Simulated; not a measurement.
# Tl2C2, PBE: a self-consistent calculation at fixed positions

Program: an electronic-structure code (development build), plane waves with its own PAW datasets. The cell is a known structure type with other elements put in, then strained and with its atoms displaced. It was generated, and needn't be a real material.

## Input

Lengths are in Å, energies in eV and positions fractional. Keys for the starting density, mixing and convergence are left out.

```yaml
crystal:
  lattice:
    - [4.453244, -0.027842, 0.035449]
    - [-0.027842, 4.585072, -0.027757]
    - [0.030339, -0.023755, 3.816944]
  atoms:
    - { symbol: Tl, position: [0.484275, 0.43348, 0.139468] }
    - { symbol: C, position: [0.025372, 0.574444, 0.488795] }
    - { symbol: C, position: [0.512847, 0.97067, 0.552625] }
    - { symbol: Tl, position: [0.028182, 0.035401, 0.970802] }
kpoints:
  mp_grid: { grid: [4, 4, 5], shift: [0.0, 0.0, 0.0] }
magnetization:
  spin_polarized: false
scf:
  occupations: { method: tetrahedron }
  lower_state_search: "off"
hamiltonian:
  pseudopotentials: { kind: paw }
  xc: pbe
basis:
  ecutwfc: 420
```

## Result

- Free energy: -23379.6082 eV per cell, -5844.9021 eV per atom (its zero depends on the PAW datasets)
- Valence electrons: 34
- k-points at the start of the run: 42
- Spin: not polarised

Electrons near each atom are the smooth valence density's integral over a sphere (radii in Å: Tl 1.40, C 1.06). The spheres may overlap, only waves up to 11 Å⁻¹ are summed, and the values aren't ionic charges.

| Atom | Electrons |
|---|---|
| Tl 1 | 11.24 |
| C 2 | 3.10 |
| C 3 | 3.09 |
| Tl 4 | 11.21 |

Long-wave Fourier components of the smooth valence density, as its integral over the cell times exp(-iG·r), in electrons:

| h k l | d, Å | Re | Im |
|---|---|---|---|
| 0 1 0 | 4.585 | 0.87 | -4.02 |
| 1 0 0 | 4.453 | -0.13 | -2.82 |
| 0 0 1 | 3.816 | 8.46 | -4.28 |
| 1 -1 0 | 3.214 | 9.75 | -2.08 |
| 1 1 0 | 3.175 | 8.74 | 1.91 |
| 0 1 -1 | 2.951 | 4.35 | -11.4 |
| 1 0 1 | 2.921 | 1.75 | 4.07 |
| 0 1 1 | 2.916 | 0.53 | 2.12 |
| 1 0 -1 | 2.875 | 2.45 | -6.78 |
| 1 -1 1 | 2.483 | 10.3 | -4.16 |
| 1 1 1 | 2.444 | 13.2 | -4.25 |
| 1 1 -1 | 2.437 | 8.06 | 1.95 |
| 1 -1 -1 | 2.434 | 12.9 | 2.56 |
| 0 2 0 | 2.292 | 9.80 | 0.85 |

This state isn't known to be the ground state.
